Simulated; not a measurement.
# O6Sr6B2C2, r2SCAN: a self-consistent calculation at fixed positions

Program: an electronic-structure code (development build), plane waves with its own PAW datasets. The cell is a known structure type with other elements put in, at an estimated volume. It was generated, and needn't be a real material.

## Input

Lengths are in Å, energies in eV and positions fractional. Keys for the starting density, mixing and convergence are left out.

```yaml
crystal:
  lattice:
    - [5.080306, 0.0, 0.0]
    - [-2.540153, 4.399677, 0.0]
    - [0.0, 0.0, 12.274268]
  atoms:
    - { symbol: O, position: [0.51558, 0.03116, 0.25] }
    - { symbol: O, position: [0.48442, 0.51558, 0.75] }
    - { symbol: O, position: [0.96884, 0.48442, 0.25] }
    - { symbol: O, position: [0.48442, 0.96884, 0.75] }
    - { symbol: O, position: [0.51558, 0.48442, 0.25] }
    - { symbol: O, position: [0.03116, 0.51558, 0.75] }
    - { symbol: Sr, position: [0.0, 0.0, 0.25] }
    - { symbol: Sr, position: [0.0, 0.0, 0.75] }
    - { symbol: Sr, position: [0.3333, 0.6667, 0.10001] }
    - { symbol: Sr, position: [0.6666, 0.3333, 0.60001] }
    - { symbol: Sr, position: [0.3333, 0.6667, 0.39999] }
    - { symbol: Sr, position: [0.6667, 0.3334, 0.89999] }
    - { symbol: B, position: [0.3333, 0.6667, 0.75] }
    - { symbol: B, position: [0.6666, 0.3333, 0.25] }
    - { symbol: C, position: [0.0, 0.0, 0.0] }
    - { symbol: C, position: [0.0, 0.0, 0.5] }
kpoints:
  mp_grid: { grid: [4, 4, 2], shift: [0.0, 0.0, 0.0] }
magnetization:
  spin_polarized: false
scf:
  occupations: { method: fermi_dirac }
  lower_state_search: "off"
hamiltonian:
  pseudopotentials: { kind: paw }
  xc: r2scan
basis:
  ecutwfc: 500
```

## Result

- Free energy: -25571.5553 eV per cell, -1598.2222 eV per atom (its zero depends on the PAW datasets)
- Energy extrapolated to zero smearing: -25571.3994 eV per cell
- Valence electrons: 110
- k-points at the start of the run: 20
- Spin: not polarised

Electrons near each atom are the smooth valence density's integral over a sphere (radii in Å: O 0.95, Sr 1.40, B 1.15, C 1.06). The spheres may overlap, only waves up to 11 Å⁻¹ are summed, and the values aren't ionic charges.

| Atom | Electrons |
|---|---|
| O 1 | 6.00 |
| O 2 | 6.00 |
| O 3 | 6.00 |
| O 4 | 6.00 |
| O 5 | 6.00 |
| O 6 | 6.00 |
| Sr 7 | 8.15 |
| Sr 8 | 8.15 |
| Sr 9 | 8.09 |
| Sr 10 | 8.09 |
| Sr 11 | 8.09 |
| Sr 12 | 8.09 |
| B 13 | 6.04 |
| B 14 | 6.04 |
| C 15 | 3.24 |
| C 16 | 3.24 |

Long-wave Fourier components of the smooth valence density, as its integral over the cell times exp(-iG·r), in electrons:

| h k l | d, Å | Re | Im |
|---|---|---|---|
| 0 0 2 | 6.137 | -37.6 | 0.00 |
| 0 1 0 | 4.400 | -5.84 | 0.00 |
| 1 0 0 | 4.400 | -5.84 | 0.00 |
| 1 -1 0 | 4.400 | -5.85 | 0.00 |
| 0 1 1 | 4.142 | 5.77 | 0.00 |
| 0 1 -1 | 4.142 | -5.78 | 0.00 |
| 1 0 1 | 4.142 | -5.77 | 0.00 |
| 1 0 -1 | 4.142 | 5.78 | 0.00 |
| 1 -1 1 | 4.142 | 5.77 | 0.00 |
| 1 -1 -1 | 4.142 | -5.77 | 0.00 |
| 0 1 2 | 3.576 | 2.85 | 0.00 |
| 0 1 -2 | 3.576 | 2.85 | 0.00 |
| 1 0 2 | 3.576 | 2.85 | 0.00 |
| 1 0 -2 | 3.576 | 2.85 | 0.00 |

This state isn't known to be the ground state.
